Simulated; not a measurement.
# Yb2Cl2O4H4, PBE: a self-consistent calculation at fixed positions

Program: an electronic-structure code (development build), plane waves with its own PAW datasets. The cell is a slab in vacuum. It was generated, and needn't be a real material.

## Input

Lengths are in Å, energies in eV and positions fractional. Keys for the starting density, mixing and convergence are left out.

```yaml
crystal:
  lattice:
    - [6.247262, 0.0, 0.0]
    - [0.085029, 3.656476, 0.0]
    - [0.0, 0.0, 15.327604]
  atoms:
    - { symbol: Yb, position: [0.155353, 0.238722, 0.158124] }
    - { symbol: Yb, position: [0.669365, 0.738664, 0.063023] }
    - { symbol: Cl, position: [0.00939, 0.714288, 0.285314] }
    - { symbol: Cl, position: [0.504828, 0.197403, 0.35216] }
    - { symbol: O, position: [0.051725, 0.739533, 0.072198] }
    - { symbol: O, position: [0.796625, 0.235367, 0.144913] }
    - { symbol: H, position: [0.099023, 0.747735, 0.018542] }
    - { symbol: H, position: [0.724118, 0.239394, 0.209331] }
    - { symbol: O, position: [0.404745, 0.711851, 0.181255] }
    - { symbol: O, position: [0.409793, 0.245617, 0.041481] }
    - { symbol: H, position: [0.482335, 0.705359, 0.236342] }
    - { symbol: H, position: [0.029501, 0.215465, 0.40014] }
kpoints:
  mp_grid: { grid: [3, 5, 1], shift: [0.0, 0.0, 0.0] }
magnetization:
  spin_polarized: false
scf:
  occupations: { method: fermi_dirac }
  lower_state_search: "off"
hamiltonian:
  pseudopotentials: { kind: paw }
  xc: pbe
basis:
  ecutwfc: 420
```

## Result

- Free energy: -32086.3047 eV per cell, -2673.8587 eV per atom (its zero depends on the PAW datasets)
- Energy extrapolated to zero smearing: -32086.0024 eV per cell
- Valence electrons: 90
- k-points at the start of the run: 8
- Spin: not polarised

Electrons near each atom are the smooth valence density's integral over a sphere (radii in Å: Yb 1.40, Cl 1.28, O 0.95, H 0.66). The spheres may overlap, only waves up to 11 Å⁻¹ are summed, and the values aren't ionic charges.

| Atom | Electrons |
|---|---|
| Yb 1 | 21.97 |
| Yb 2 | 21.92 |
| Cl 3 | 6.13 |
| Cl 4 | 6.01 |
| O 5 | 5.97 |
| O 6 | 5.79 |
| H 7 | 1.34 |
| H 8 | 0.78 |
| O 9 | 5.82 |
| O 10 | 5.48 |
| H 11 | 1.03 |
| H 12 | 0.34 |

Long-wave Fourier components of the smooth valence density, as its integral over the cell times exp(-iG·r), in electrons:

| h k l | d, Å | Re | Im |
|---|---|---|---|
| 0 0 1 | 15.328 | 46.6 | -57.8 |
| 0 0 2 | 7.664 | 2.03 | -44.8 |
| 1 0 0 | 6.246 | -0.62 | -1.96 |
| 1 0 1 | 5.784 | -8.93 | -0.19 |
| 1 0 -1 | 5.784 | 5.71 | 9.18 |
| 0 0 3 | 5.109 | -8.92 | -29.7 |
| 1 0 2 | 4.841 | -13.9 | 9.76 |
| 1 0 -2 | 4.841 | -9.12 | 20.7 |
| 1 0 3 | 3.955 | -2.00 | 23.6 |
| 1 0 -3 | 3.955 | -25.3 | 9.21 |
| 0 0 4 | 3.832 | -16.7 | -12.2 |
| 0 1 0 | 3.656 | -0.51 | 0.04 |
| 0 1 1 | 3.557 | -7.60 | 7.87 |
| 0 1 -1 | 3.557 | 4.43 | 7.60 |

This state isn't known to be the ground state.
